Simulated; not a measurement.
# N10Mo2, a composed functional: a self-consistent calculation at fixed positions

Program: an electronic-structure code (development build), plane waves with its own PAW datasets. The cell is a known structure type with other elements put in, then strained and with its atoms displaced. It was generated, and needn't be a real material.

## Input

Lengths are in Å, energies in eV and positions fractional. Keys for the starting density, mixing and convergence are left out.

```yaml
crystal:
  lattice:
    - [2.186991, 3.745401, -0.016813]
    - [-2.206228, 3.756507, 0.00507]
    - [-0.032233, -2.51261, 7.75965]
  atoms:
    - { symbol: "N", position: [0.581985, 0.950826, 0.764949] }
    - { symbol: "N", position: [0.232481, 0.578581, 0.761068] }
    - { symbol: "N", position: [0.920192, 0.239817, 0.755119] }
    - { symbol: "N", position: [0.387943, 0.115092, 0.247242] }
    - { symbol: "N", position: [0.788007, 0.422385, 0.272035] }
    - { symbol: "N", position: [0.083672, 0.771972, 0.2546] }
    - { symbol: Mo, position: [0.033865, 0.984944, 0.014521] }
    - { symbol: Mo, position: [0.5052, 0.497355, 0.503514] }
    - { symbol: "N", position: [0.202151, 0.14336, 0.496572] }
    - { symbol: "N", position: [0.308791, 0.355929, 0.017162] }
    - { symbol: "N", position: [0.815745, 0.833433, 0.501147] }
    - { symbol: "N", position: [0.678634, 0.660747, 0.028877] }
kpoints:
  mp_grid: { grid: [5, 5, 3], shift: [0.5, 0.5, 0.0] }
magnetization:
  spin_polarized: false
scf:
  occupations: { method: fermi_dirac, width: 0.0525 }
  lower_state_search: "off"
hamiltonian:
  pseudopotentials: { kind: paw }
  xc: { exchange: { b88: 0.37, rpw86: 0.63 }, correlation: pbesol }
basis:
  ecutwfc: 420
```

## Result

- Free energy: -13839.5906 eV per cell, -1153.2992 eV per atom (its zero depends on the PAW datasets)
- Energy extrapolated to zero smearing: -13839.5535 eV per cell
- Valence electrons: 78
- k-points at the start of the run: 38
- Spin: not polarised

Electrons near each atom are the smooth valence density's integral over a sphere (radii in Å: N 1.02, Mo 1.40). The spheres may overlap, only waves up to 11 Å⁻¹ are summed, and the values aren't ionic charges.

| Atom | Electrons |
|---|---|
| N 1 | 4.24 |
| N 2 | 4.25 |
| N 3 | 4.26 |
| N 4 | 4.34 |
| N 5 | 4.28 |
| N 6 | 4.32 |
| Mo 7 | 12.17 |
| Mo 8 | 12.03 |
| N 9 | 4.32 |
| N 10 | 4.33 |
| N 11 | 4.32 |
| N 12 | 4.32 |

Long-wave Fourier components of the smooth valence density, as its integral over the cell times exp(-iG·r), in electrons:

| h k l | d, Å | Re | Im |
|---|---|---|---|
| 0 0 1 | 7.755 | 0.07 | -2.25 |
| 0 0 2 | 3.878 | 10.9 | -1.56 |
| 0 1 0 | 3.754 | 0.38 | -0.08 |
| 1 0 0 | 3.727 | 1.14 | -2.64 |
| 1 1 -1 | 3.705 | 1.95 | -0.40 |
| 1 0 -1 | 3.608 | 12.2 | -1.33 |
| 0 1 -1 | 3.604 | 9.31 | 1.08 |
| 1 1 0 | 3.567 | 8.69 | -0.75 |
| 0 1 1 | 3.191 | 9.28 | 0.98 |
| 1 1 -2 | 3.157 | 9.07 | -0.77 |
| 1 0 1 | 3.156 | 9.56 | -3.61 |
| 1 0 -2 | 2.950 | -1.37 | -0.82 |
| 0 1 -2 | 2.933 | -1.23 | 2.60 |
| 1 1 1 | 2.916 | -1.72 | 0.07 |

This state isn't known to be the ground state.
